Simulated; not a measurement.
# Ho2Si4Sb4, a composed functional: a self-consistent calculation at fixed positions

Program: an electronic-structure code (development build), plane waves with its own PAW datasets. The cell is a known structure type with other elements put in, at an estimated volume. It was generated, and needn't be a real material.

## Input

Lengths are in Å, energies in eV and positions fractional. Keys for the starting density, mixing and convergence are left out.

```yaml
crystal:
  lattice:
    - [6.900392, 0.0, 0.0]
    - [0.0, 6.900392, 0.0]
    - [0.0, 0.0, 4.56818]
  atoms:
    - { symbol: Ho, position: [0.0, 0.0, 0.0] }
    - { symbol: Ho, position: [0.5, 0.5, 0.0] }
    - { symbol: Si, position: [0.3626, 0.8626, 0.5] }
    - { symbol: Si, position: [0.1374, 0.3626, 0.5] }
    - { symbol: Si, position: [0.6374, 0.1374, 0.5] }
    - { symbol: Si, position: [0.8626, 0.6374, 0.5] }
    - { symbol: Sb, position: [0.162, 0.662, 0.5] }
    - { symbol: Sb, position: [0.338, 0.162, 0.5] }
    - { symbol: Sb, position: [0.838, 0.338, 0.5] }
    - { symbol: Sb, position: [0.662, 0.838, 0.5] }
kpoints:
  mp_grid: { grid: [3, 3, 4], shift: [0.0, 0.0, 0.5] }
magnetization:
  spin_polarized: false
scf:
  occupations: { method: fermi_dirac }
  lower_state_search: "off"
hamiltonian:
  pseudopotentials: { kind: paw }
  xc: { exchange: { rpbe: 0.68, rpw86: 0.32 }, correlation: pbe }
basis:
  ecutwfc: 420
```

## Result

- Free energy: -51250.5551 eV per cell, -5125.0555 eV per atom (its zero depends on the PAW datasets)
- Energy extrapolated to zero smearing: -51249.8858 eV per cell
- Valence electrons: 118
- k-points at the start of the run: 6
- Spin: not polarised

Electrons near each atom are the smooth valence density's integral over a sphere (radii in Å: Ho 1.40, Si 1.40, Sb 1.40). The spheres may overlap, only waves up to 11 Å⁻¹ are summed, and the values aren't ionic charges.

| Atom | Electrons |
|---|---|
| Ho 1 | 18.94 |
| Ho 2 | 18.94 |
| Si 3 | 5.26 |
| Si 4 | 5.26 |
| Si 5 | 5.26 |
| Si 6 | 5.26 |
| Sb 7 | 14.34 |
| Sb 8 | 14.34 |
| Sb 9 | 14.34 |
| Sb 10 | 14.34 |

Long-wave Fourier components of the smooth valence density, as its integral over the cell times exp(-iG·r), in electrons:

| h k l | d, Å | Re | Im |
|---|---|---|---|
| 1 1 0 | 4.879 | 17.0 | 0.00 |
| 1 -1 0 | 4.879 | 17.0 | 0.00 |
| 0 0 1 | 4.568 | -22.2 | 0.00 |
| 0 2 0 | 3.450 | 11.1 | 0.00 |
| 2 0 0 | 3.450 | 11.1 | 0.00 |
| 1 1 1 | 3.335 | 42.1 | 0.00 |
| 1 1 -1 | 3.335 | 42.1 | 0.00 |
| 1 -1 1 | 3.335 | 42.1 | 0.00 |
| 1 -1 -1 | 3.335 | 42.1 | 0.00 |
| 1 2 0 | 3.086 | -23.8 | 0.00 |
| 1 -2 0 | 3.086 | 23.8 | 0.00 |
| 2 1 0 | 3.086 | 23.8 | 0.00 |
| 2 -1 0 | 3.086 | -23.8 | 0.00 |
| 0 2 1 | 2.753 | 41.1 | 0.00 |

This state isn't known to be the ground state.
